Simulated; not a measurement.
# NEr3Y, r2SCAN +U: a self-consistent calculation at fixed positions

Program: an electronic-structure code (development build), plane waves with its own PAW datasets. The cell is a known structure type with other elements put in, then strained and with its atoms displaced. It was generated, and needn't be a real material.

## Input

Lengths are in Å, energies in eV and positions fractional. Keys for the starting density, mixing and convergence are left out.

```yaml
crystal:
  lattice:
    - [4.821015, -0.027287, -0.008019]
    - [-0.027287, 4.771327, -0.058956]
    - [-0.008019, -0.058956, 4.896148]
  atoms:
    - { symbol: "N", position: [0.512004, 0.463498, 0.534357] }
    - { symbol: Er, position: [0.469147, 0.489255, 0.000565] }
    - { symbol: Er, position: [0.984054, 0.480235, 0.478493] }
    - { symbol: Er, position: [0.48699, 0.978256, 0.508947] }
    - { symbol: "Y", position: [0.027088, 0.993705, 0.982927] }
kpoints:
  mp_grid: { grid: [4, 4, 4], shift: [0.0, 0.5, 0.5] }
magnetization:
  spin_polarized: false
scf:
  occupations: { method: fermi_dirac }
hamiltonian:
  pseudopotentials: { kind: paw }
  xc: r2scan
  hubbard:
    projectors: all-electron-ortho-atomic
    sites: [{ species: "Y", l: d, u_eff: 3.92 }]
basis:
  ecutwfc: 500
```

## Result

- Free energy: -40533.9559 eV per cell, -8106.7912 eV per atom (its zero depends on the PAW datasets)
- Energy extrapolated to zero smearing: -40533.4470 eV per cell
- Valence electrons: 82
- k-points at the start of the run: 32
- Spin: not polarised

Electrons near each atom are the smooth valence density's integral over a sphere (radii in Å: N 1.02, Er 1.40, Y 1.40). The spheres may overlap, only waves up to 11 Å⁻¹ are summed, and the values aren't ionic charges.

| Atom | Electrons |
|---|---|
| N 1 | 4.86 |
| Er 2 | 20.16 |
| Er 3 | 20.15 |
| Er 4 | 20.16 |
| Y 5 | 8.80 |

Eigenvalues of the Hubbard occupation matrices (for one spin):

- Y 5 4d: 0.09 0.11 0.14 0.20 0.22

Long-wave Fourier components of the smooth valence density, as its integral over the cell times exp(-iG·r), in electrons:

| h k l | d, Å | Re | Im |
|---|---|---|---|
| 0 0 1 | 4.895 | -14.7 | 0.29 |
| 1 0 0 | 4.821 | -14.7 | -4.19 |
| 0 1 0 | 4.770 | -14.8 | -1.69 |
| 0 1 -1 | 3.459 | -6.07 | -3.01 |
| 1 0 -1 | 3.441 | -6.14 | -1.43 |
| 1 0 1 | 3.429 | -5.45 | -7.74 |
| 1 -1 0 | 3.410 | -6.45 | 0.82 |
| 0 1 1 | 3.375 | -6.53 | 2.62 |
| 1 1 0 | 3.372 | -5.86 | -2.98 |
| 1 -1 1 | 2.818 | 43.2 | 2.91 |
| 1 1 -1 | 2.803 | 41.9 | 6.33 |
| 1 -1 -1 | 2.779 | 42.2 | -1.50 |
| 1 1 1 | 2.751 | 40.8 | 10.6 |
| 0 0 2 | 2.447 | 43.7 | 1.46 |

This state isn't known to be the ground state.
